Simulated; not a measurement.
# K2Al2Si2O8, r2SCAN: a self-consistent calculation at fixed positions

Program: an electronic-structure code (development build), plane waves with its own PAW datasets. The cell is strained, with displaced atoms. It was generated, and needn't be a real material.

## Input

Lengths are in Å, energies in eV and positions fractional. Keys for the starting density, mixing and convergence are left out.

```yaml
crystal:
  lattice:
    - [2.488291, 4.328558, 0.017709]
    - [-2.479264, 4.323346, 0.065373]
    - [-0.080465, 0.080978, 8.421759]
  atoms:
    - { symbol: K, position: [0.018469, 0.022489, 0.242955] }
    - { symbol: K, position: [0.982861, 0.998592, 0.758641] }
    - { symbol: Al, position: [0.356517, 0.318822, 0.056466] }
    - { symbol: Al, position: [0.659454, 0.663663, 0.556463] }
    - { symbol: Si, position: [0.334541, 0.315089, 0.446436] }
    - { symbol: Si, position: [0.661281, 0.664684, 0.944095] }
    - { symbol: O, position: [0.624319, 0.373308, 0.984645] }
    - { symbol: O, position: [0.997045, 0.615675, 0.014869] }
    - { symbol: O, position: [0.376307, 0.015002, 0.007175] }
    - { symbol: O, position: [0.009879, 0.622352, 0.49642] }
    - { symbol: O, position: [0.594578, 0.396738, 0.50328] }
    - { symbol: O, position: [0.390218, 0.018531, 0.504489] }
    - { symbol: O, position: [0.35297, 0.331835, 0.263603] }
    - { symbol: O, position: [0.669077, 0.637708, 0.755735] }
kpoints:
  mp_grid: { grid: [4, 4, 2], shift: [0.5, 0.0, 0.5] }
magnetization:
  spin_polarized: false
scf:
  occupations: { method: cold, width: 0.084 }
  lower_state_search: "off"
hamiltonian:
  pseudopotentials: { kind: paw }
  xc: r2scan
basis:
  ecutwfc: 500
```

## Result

- Free energy: -10010.7980 eV per cell, -715.0570 eV per atom (its zero depends on the PAW datasets)
- Energy extrapolated to zero smearing: -10010.7980 eV per cell
- Valence electrons: 80
- k-points at the start of the run: 16
- Spin: not polarised

Electrons near each atom are the smooth valence density's integral over a sphere (radii in Å: K 1.40, Al 1.40, Si 1.40, O 0.95). The spheres may overlap, only waves up to 11 Å⁻¹ are summed, and the values aren't ionic charges.

| Atom | Electrons |
|---|---|
| K 1 | 7.87 |
| K 2 | 7.87 |
| Al 3 | 6.33 |
| Al 4 | 5.90 |
| Si 5 | 8.78 |
| Si 6 | 7.13 |
| O 7 | 6.06 |
| O 8 | 5.94 |
| O 9 | 6.01 |
| O 10 | 5.95 |
| O 11 | 6.04 |
| O 12 | 6.16 |
| O 13 | 6.03 |
| O 14 | 6.01 |

Long-wave Fourier components of the smooth valence density, as the integral over the cell of the density times exp(-iG·r), in electrons:

| h k l | d, Å | Re | Im |
|---|---|---|---|
| 0 0 1 | 8.419 | 0.37 | -0.06 |
| 1 1 0 | 4.325 | 0.09 | 0.47 |
| 1 0 0 | 4.312 | -1.69 | -0.25 |
| 0 1 0 | 4.303 | -1.28 | -2.59 |
| 0 0 2 | 4.210 | 13.0 | 1.50 |
| 1 1 1 | 3.878 | 10.1 | -1.06 |
| 0 1 1 | 3.873 | -9.13 | -0.05 |
| 1 0 -1 | 3.849 | 13.7 | 2.78 |
| 1 0 1 | 3.827 | -10.3 | 1.99 |
| 1 1 -1 | 3.818 | -8.46 | -4.27 |
| 0 1 -1 | 3.792 | 11.1 | 1.85 |
| 0 1 2 | 3.049 | -9.01 | -1.21 |
| 1 1 2 | 3.046 | -13.0 | 3.19 |
| 1 0 -2 | 3.023 | -10.2 | 0.46 |

This state isn't known to be the ground state.
